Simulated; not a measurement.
# YSbRh, PBE: a self-consistent calculation at fixed positions

Program: an electronic-structure code (development build), plane waves with its own PAW datasets. The cell is a known structure type with other elements put in, at an estimated volume. It was generated, and needn't be a real material.

## Input

Lengths are in Å, energies in eV and positions fractional. Keys for the starting density, mixing and convergence are left out.

```yaml
crystal:
  lattice:
    - [0.0, 3.227264, 3.227264]
    - [3.227264, 0.0, 3.227264]
    - [3.227264, 3.227264, 0.0]
  atoms:
    - { symbol: "Y", position: [0.5, 0.5, 0.5] }
    - { symbol: Sb, position: [0.0, 0.0, 0.0] }
    - { symbol: Rh, position: [0.25, 0.25, 0.25] }
kpoints:
  mp_grid: { grid: [5, 5, 5], shift: [0.0, 0.0, 0.0] }
magnetization:
  spin_polarized: false
scf:
  occupations: { method: fermi_dirac, width: 0.0274 }
  lower_state_search: "off"
hamiltonian:
  pseudopotentials: { kind: paw }
  xc: pbe
basis:
  ecutwfc: 420
```

## Result

- Free energy: -16738.8383 eV per cell, -5579.6128 eV per atom (its zero depends on the PAW datasets)
- Energy extrapolated to zero smearing: -16738.8329 eV per cell
- Valence electrons: 43
- k-points at the start of the run: 10
- Spin: not polarised

Electrons near each atom are the smooth valence density's integral over a sphere (radii in Å: Y 1.40, Sb 1.40, Rh 1.40). The spheres may overlap, only waves up to 11 Å⁻¹ are summed, and the values aren't ionic charges.

| Atom | Electrons |
|---|---|
| Y 1 | 9.04 |
| Sb 2 | 13.23 |
| Rh 3 | 16.45 |

Long-wave Fourier components of the smooth valence density, as the integral over the cell of the density times exp(-iG·r), in electrons:

| h k l | d, Å | Re | Im |
|---|---|---|---|
| 0 0 1 | 3.727 | 3.87 | -12.6 |
| 0 1 0 | 3.727 | 3.87 | -12.6 |
| 1 0 0 | 3.727 | 3.87 | -12.6 |
| 1 1 1 | 3.727 | 3.87 | 12.6 |
| 0 1 1 | 3.227 | 3.70 | 0.00 |
| 1 0 1 | 3.227 | 3.70 | 0.00 |
| 1 1 0 | 3.227 | 3.70 | 0.00 |
| 0 1 -1 | 2.282 | 18.4 | 0.00 |
| 1 0 -1 | 2.282 | 18.4 | 0.00 |
| 1 1 2 | 2.282 | 18.4 | 0.00 |
| 1 -1 0 | 2.282 | 18.4 | 0.00 |
| 1 2 1 | 2.282 | 18.4 | 0.00 |
| 2 1 1 | 2.282 | 18.4 | 0.00 |
| 1 1 -1 | 1.946 | 2.95 | -6.30 |

This state isn't known to be the ground state.
